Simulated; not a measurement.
# Si2Ho, r2SCAN: a self-consistent calculation at fixed positions

Program: an electronic-structure code (development build), plane waves with its own PAW datasets. The cell is strained, with displaced atoms. It was generated, and needn't be a real material.

## Input

Lengths are in Å, energies in eV and positions fractional. Keys for the starting density, mixing and convergence are left out.

```yaml
crystal:
  lattice:
    - [1.899281, 3.34244, -0.05713]
    - [-1.8329, 3.304115, -0.03297]
    - [-0.026002, -0.055986, 4.145918]
  atoms:
    - { symbol: Si, position: [0.310953, 0.332245, 0.455744] }
    - { symbol: Si, position: [0.722385, 0.65127, 0.45273] }
    - { symbol: Ho, position: [0.965329, 0.06421, 0.967592] }
kpoints:
  mp_grid: { grid: [6, 6, 4], shift: [0.5, 0.0, 0.0] }
magnetization:
  spin_polarized: false
scf:
  occupations: { method: fermi_dirac }
  lower_state_search: standard
hamiltonian:
  pseudopotentials: { kind: paw }
  xc: r2scan
basis:
  ecutwfc: 500
```

## Result

- Free energy: -12606.4998 eV per cell, -4202.1666 eV per atom (its zero depends on the PAW datasets)
- Energy extrapolated to zero smearing: -12606.3346 eV per cell
- Valence electrons: 29
- k-points at the start of the run: 72
- Spin: not polarised

Electrons near each atom are the smooth valence density's integral over a sphere (radii in Å: Si 1.40, Ho 1.40). The spheres may overlap, only waves up to 11 Å⁻¹ are summed, and the values aren't ionic charges.

| Atom | Electrons |
|---|---|
| Si 1 | 4.13 |
| Si 2 | 4.15 |
| Ho 3 | 19.09 |

Long-wave Fourier components of the smooth valence density, as its integral over the cell times exp(-iG·r), in electrons:

| h k l | d, Å | Re | Im |
|---|---|---|---|
| 0 0 1 | 4.144 | 11.9 | 2.09 |
| 1 1 0 | 3.322 | 12.3 | -2.59 |
| 1 0 0 | 3.281 | 13.3 | 3.21 |
| 0 1 0 | 3.226 | 11.6 | -5.69 |
| 1 1 -1 | 2.627 | 12.3 | -4.99 |
| 1 0 -1 | 2.603 | 12.4 | 0.07 |
| 1 1 1 | 2.559 | 12.8 | 0.42 |
| 0 1 -1 | 2.549 | 10.5 | -6.97 |
| 1 0 1 | 2.543 | 11.1 | 4.92 |
| 0 1 1 | 2.543 | 12.3 | -2.13 |
| 0 0 2 | 2.072 | 9.08 | 3.96 |
| 2 1 0 | 1.921 | 8.79 | 0.32 |
| 1 2 0 | 1.888 | 7.10 | -4.83 |
| 1 -1 0 | 1.866 | 6.69 | 5.04 |

This state isn't known to be the ground state.
